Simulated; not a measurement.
# Sm3In3Mg3, PBE +U: a self-consistent calculation at fixed positions

Program: an electronic-structure code (development build), plane waves with its own PAW datasets. The cell matches entry 7222788 of the Crystallography Open Database, at 1.046 times its volume per atom.

## Input

Lengths are in Å, energies in eV and positions fractional. Keys for the starting density, mixing and convergence are left out.

```yaml
crystal:
  lattice:
    - [7.72847906, 0.0, 0.0]
    - [-3.86423953, 6.69305778, 0.0]
    - [0.0, 0.0, 4.77433824]
  atoms:
    - { symbol: Sm, position: [0.56823, 0.0, 0.0], spin: 5.0 }
    - { symbol: Sm, position: [0.43177, 0.43177, 0.0], spin: 5.0 }
    - { symbol: Sm, position: [0.0, 0.56823, 0.0], spin: 5.0 }
    - { symbol: In, position: [0.0, 0.0, 0.0] }
    - { symbol: Mg, position: [0.2428, 0.0, 0.5] }
    - { symbol: Mg, position: [0.7572, 0.7572, 0.5] }
    - { symbol: Mg, position: [0.0, 0.2428, 0.5] }
    - { symbol: In, position: [0.3333, 0.6667, 0.5] }
    - { symbol: In, position: [0.6667, 0.3333, 0.5] }
kpoints:
  mp_grid: { grid: [3, 3, 4], shift: [0.0, 0.0, 0.5] }
magnetization:
  spin_polarized: true
scf:
  occupations: { method: fermi_dirac, width: 0.0325 }
hamiltonian:
  pseudopotentials: { kind: paw }
  xc: pbe
  hubbard:
    projectors: all-electron-ortho-atomic
    sites: [{ species: Sm, l: f, u_eff: 5.33 }]
basis:
  ecutwfc: 420
```

## Result

- Free energy: -47299.9396 eV per cell, -5255.5488 eV per atom (its zero depends on the PAW datasets)
- Energy extrapolated to zero smearing: -47299.9311 eV per cell
- Valence electrons: 117
- k-points at the start of the run: 18 (the crystal's symmetry wasn't imposed)
- Spin: collinear
- Total spin moment of the cell: about 19.1 μB

Electrons near each atom are the smooth valence density's integral over a sphere (radii in Å: Sm 1.40, In 1.40, Mg 1.40). The spheres may overlap, only waves up to 11 Å⁻¹ are summed, and the values aren't ionic charges. The spin moments are the program's own, from other spheres that don't overlap.

| Atom | Electrons | Spin moment, μB |
|---|---|---|
| Sm 1 | 13.83 | 5.97 |
| Sm 2 | 13.83 | 5.97 |
| Sm 3 | 13.83 | 5.97 |
| In 4 | 11.54 | -0.02 |
| Mg 5 | 8.91 | 0.00 |
| Mg 6 | 8.91 | 0.00 |
| Mg 7 | 8.91 | 0.00 |
| In 8 | 11.58 | 0.08 |
| In 9 | 11.58 | 0.08 |

Long-wave Fourier components of the smooth valence density, as its integral over the cell times exp(-iG·r), in electrons:

| h k l | d, Å | Re | Im |
|---|---|---|---|
| 1 0 0 | 6.693 | -1.37 | 0.00 |
| 1 -1 0 | 6.693 | -1.39 | 0.00 |
| 0 1 0 | 6.693 | -1.37 | 0.00 |
| 0 0 1 | 4.774 | 0.93 | 0.00 |
| 1 0 1 | 3.887 | 0.99 | 0.00 |
| 1 0 -1 | 3.887 | 0.99 | 0.00 |
| 1 -1 1 | 3.887 | 1.00 | 0.00 |
| 1 -1 -1 | 3.887 | 1.00 | 0.00 |
| 0 1 1 | 3.887 | 0.99 | 0.00 |
| 0 1 -1 | 3.887 | 0.99 | 0.00 |
| 2 -1 0 | 3.864 | 7.87 | -2.11 |
| 1 1 0 | 3.864 | 7.87 | 2.11 |
| 1 -2 0 | 3.864 | 7.87 | 2.11 |
| 2 0 0 | 3.346 | 15.0 | 0.00 |

This state isn't known to be the ground state. An open f shell has many self-consistent states, and a run often ends in a higher one.
